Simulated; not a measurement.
# Ca2Ir2O6, a composed functional: a self-consistent calculation at fixed positions

Program: an electronic-structure code (development build), plane waves with its own PAW datasets. The cell is strained, with displaced atoms. It was generated, and needn't be a real material.

## Input

Lengths are in Å, energies in eV and positions fractional. Keys for the starting density, mixing and convergence are left out.

```yaml
crystal:
  lattice:
    - [3.144227, 0.020935, -0.040176]
    - [1.539284, -4.935962, -0.049543]
    - [0.093231, -0.043586, -7.391553]
  atoms:
    - { symbol: Ca, position: [0.768592, 0.494777, 0.749351] }
    - { symbol: Ca, position: [0.284863, 0.478009, 0.270455] }
    - { symbol: Ir, position: [0.975417, 0.998686, 0.99133] }
    - { symbol: Ir, position: [0.938354, 0.015188, 0.515759] }
    - { symbol: O, position: [0.050089, 0.852121, 0.742596] }
    - { symbol: O, position: [0.937979, 0.15265, 0.248546] }
    - { symbol: O, position: [0.357225, 0.273937, 0.544046] }
    - { symbol: O, position: [0.617479, 0.757383, 0.044347] }
    - { symbol: O, position: [0.621492, 0.765341, 0.432505] }
    - { symbol: O, position: [0.40786, 0.262002, 0.952626] }
kpoints:
  mp_grid: { grid: [4, 2, 2], shift: [0, 0, 0] }
magnetization:
  spin_polarized: false
scf:
  occupations: { method: fermi_dirac }
hamiltonian:
  pseudopotentials: { kind: paw }
  xc:
    exchange: hjs_pbesol
    correlation: pbesol
    exx: { coeff: 0.17, omega: 0.2 }
basis:
  ecutwfc: 420
```

## Result

The hybrid ran on the mesh above. Its free energy and density were then corrected to a 6×4×3 mesh, by adding the change that a PBEsol run showed between the two meshes.

- Free energy: -30618.7272 eV per cell, -3061.8727 eV per atom (its zero depends on the PAW datasets)
- Valence electrons: 90
- k-points at the start of the run: 12
- Spin: not polarised

Electrons near each atom are the smooth valence density's integral over a sphere (radii in Å: Ca 1.40, Ir 1.40, O 0.95). The spheres may overlap, only waves up to 11 Å⁻¹ are summed, and the values aren't ionic charges.

| Atom | Electrons |
|---|---|
| Ca 1 | 8.61 |
| Ca 2 | 8.68 |
| Ir 3 | 16.46 |
| Ir 4 | 16.56 |
| O 5 | 5.81 |
| O 6 | 5.71 |
| O 7 | 5.76 |
| O 8 | 5.71 |
| O 9 | 5.68 |
| O 10 | 5.72 |

Long-wave Fourier components of the smooth valence density, as its integral over the cell times exp(-iG·r), in electrons:

| h k l | d, Å | Re | Im |
|---|---|---|---|
| 0 0 1 | 7.389 | -1.05 | 1.64 |
| 0 1 0 | 4.946 | 17.6 | -2.61 |
| 0 1 1 | 4.133 | -1.45 | 2.69 |
| 0 1 -1 | 4.087 | 3.53 | 0.14 |
| 0 0 2 | 3.695 | 15.8 | 1.35 |
| 1 0 0 | 3.007 | 13.5 | 5.79 |
| 1 1 0 | 2.984 | 14.6 | 5.65 |
| 0 1 2 | 2.977 | 23.8 | -2.56 |
| 0 1 -2 | 2.943 | 24.6 | 1.65 |
| 1 0 1 | 2.806 | -4.83 | 3.30 |
| 1 1 1 | 2.794 | 2.45 | -0.57 |
| 1 0 -1 | 2.766 | 3.74 | -3.79 |
| 1 1 -1 | 2.740 | -0.44 | -2.87 |
| 0 2 0 | 2.473 | 7.18 | 3.12 |

This state isn't known to be the ground state.
